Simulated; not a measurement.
# Pr2Ge4, PBE: a self-consistent calculation at fixed positions

Program: an electronic-structure code (development build), plane waves with its own PAW datasets. The cell is a known structure type with other elements put in, then strained and with its atoms displaced. It was generated, and needn't be a real material.

## Input

Lengths are in Å, energies in eV and positions fractional. Keys for the starting density, mixing and convergence are left out.

```yaml
crystal:
  lattice:
    - [0.006411, 2.763031, 4.789488]
    - [0.017223, -2.759697, 4.787537]
    - [4.923483, 2.751838, 0.013164]
  atoms:
    - { symbol: Pr, position: [0.982868, 0.014902, 0.998773] }
    - { symbol: Pr, position: [0.271662, 0.216409, 0.496128] }
    - { symbol: Ge, position: [0.670147, 0.34123, 0.662184] }
    - { symbol: Ge, position: [0.325149, 0.667034, 0.366829] }
    - { symbol: Ge, position: [0.582072, 0.922113, 0.843018] }
    - { symbol: Ge, position: [0.909099, 0.611379, 0.162825] }
kpoints:
  mp_grid: { grid: [4, 4, 4], shift: [0.5, 0.5, 0.0] }
magnetization:
  spin_polarized: false
scf:
  occupations: { method: fermi_dirac }
  lower_state_search: "off"
hamiltonian:
  pseudopotentials: { kind: paw }
  xc: pbe
basis:
  ecutwfc: 420
```

## Result

- Free energy: -31050.0187 eV per cell, -5175.0031 eV per atom (its zero depends on the PAW datasets)
- Energy extrapolated to zero smearing: -31049.6863 eV per cell
- Valence electrons: 82
- k-points at the start of the run: 32
- Spin: not polarised

Electrons near each atom are the smooth valence density's integral over a sphere (radii in Å: Pr 1.40, Ge 1.40). The spheres may overlap, only waves up to 11 Å⁻¹ are summed, and the values aren't ionic charges.

| Atom | Electrons |
|---|---|
| Pr 1 | 10.57 |
| Pr 2 | 10.54 |
| Ge 3 | 12.89 |
| Ge 4 | 12.91 |
| Ge 5 | 12.89 |
| Ge 6 | 12.89 |

Long-wave Fourier components of the smooth valence density, as the integral over the cell of the density times exp(-iG·r), in electrons:

| h k l | d, Å | Re | Im |
|---|---|---|---|
| 0 0 1 | 4.929 | -1.46 | 0.93 |
| 1 1 0 | 4.788 | 0.08 | 1.05 |
| 0 1 0 | 4.313 | -0.47 | 4.13 |
| 1 0 0 | 4.307 | -3.88 | 4.30 |
| 1 0 1 | 4.304 | -0.41 | -0.15 |
| 0 1 -1 | 4.293 | -2.53 | -2.28 |
| 1 1 1 | 3.443 | -8.36 | 3.01 |
| 1 1 -1 | 3.426 | -12.2 | 0.05 |
| 1 -1 1 | 2.761 | 0.35 | -0.45 |
| 0 1 1 | 2.716 | 23.8 | 20.2 |
| 1 0 -1 | 2.710 | 22.4 | 25.2 |
| 1 0 2 | 2.708 | 21.7 | -25.2 |
| 0 1 -2 | 2.701 | 21.5 | -20.3 |
| 1 2 0 | 2.665 | -8.96 | -6.24 |

This state isn't known to be the ground state. Spin polarisation was switched off, and a magnetic state may lie much lower.
